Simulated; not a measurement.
# Ni8W2, r2SCAN: a self-consistent calculation at fixed positions

Program: an electronic-structure code (development build), plane waves with its own PAW datasets. The cell is strained, with displaced atoms. It was generated, and needn't be a real material.

## Input

Lengths are in Å, energies in eV and positions fractional. Keys for the starting density, mixing and convergence are left out.

```yaml
crystal:
  lattice:
    - [-2.951315, 3.12935, 5.679171]
    - [2.926013, -2.919899, 1.76686]
    - [2.808146, 2.906757, 1.935753]
  atoms:
    - { symbol: Ni, position: [0.400929, 0.186062, 0.599847] }
    - { symbol: Ni, position: [0.903258, 0.718449, 0.602354] }
    - { symbol: Ni, position: [0.207635, 0.612732, 0.808175] }
    - { symbol: Ni, position: [0.713708, 0.090587, 0.816308] }
    - { symbol: Ni, position: [0.091397, 0.342756, 0.402916] }
    - { symbol: Ni, position: [0.603994, 0.763435, 0.432224] }
    - { symbol: Ni, position: [0.293394, 0.890122, 0.230738] }
    - { symbol: Ni, position: [0.818179, 0.411809, 0.196452] }
    - { symbol: W, position: [0.980044, 0.977938, 0.010853] }
    - { symbol: W, position: [0.519897, 0.505186, 0.98701] }
kpoints:
  mp_grid: { grid: [3, 4, 5], shift: [0.5, 0.5, 0.0] }
magnetization:
  spin_polarized: false
scf:
  occupations: { method: fermi_dirac }
  lower_state_search: "off"
hamiltonian:
  pseudopotentials: { kind: paw }
  xc: r2scan
basis:
  ecutwfc: 500
```

## Result

- Free energy: -67555.9920 eV per cell, -6755.5992 eV per atom (its zero depends on the PAW datasets)
- Energy extrapolated to zero smearing: -67555.8294 eV per cell
- Valence electrons: 172
- k-points at the start of the run: 30
- Spin: not polarised

Electrons near each atom are the smooth valence density's integral over a sphere (radii in Å: Ni 1.38, W 1.40). The spheres may overlap, only waves up to 11 Å⁻¹ are summed, and the values aren't ionic charges.

| Atom | Electrons |
|---|---|
| Ni 1 | 17.77 |
| Ni 2 | 18.13 |
| Ni 3 | 17.86 |
| Ni 4 | 17.96 |
| Ni 5 | 17.84 |
| Ni 6 | 18.09 |
| Ni 7 | 17.79 |
| Ni 8 | 17.99 |
| W 9 | 12.49 |
| W 10 | 12.45 |

Long-wave Fourier components of the smooth valence density, as the integral over the cell of the density times exp(-iG·r), in electrons:

| h k l | d, Å | Re | Im |
|---|---|---|---|
| 1 0 0 | 6.258 | 3.97 | 3.09 |
| 1 0 1 | 4.306 | -0.07 | -0.28 |
| 0 1 0 | 4.197 | -4.25 | 8.56 |
| 1 -1 0 | 4.172 | -12.1 | 0.26 |
| 0 0 1 | 4.006 | -13.5 | 1.85 |
| 0 1 1 | 3.397 | 0.04 | 2.29 |
| 2 0 1 | 3.217 | -13.2 | -0.48 |
| 2 0 0 | 3.129 | -12.1 | 4.67 |
| 1 1 1 | 3.114 | -9.94 | 5.76 |
| 1 1 0 | 3.055 | -11.3 | 0.92 |
| 2 -1 0 | 3.026 | -8.98 | 11.9 |
| 1 -1 1 | 2.908 | -15.0 | 5.98 |
| 1 -1 -1 | 2.872 | -9.44 | -2.91 |
| 1 0 -1 | 2.866 | 3.92 | 7.64 |

This state isn't known to be the ground state. Spin polarisation was switched off, and a magnetic state may lie much lower.
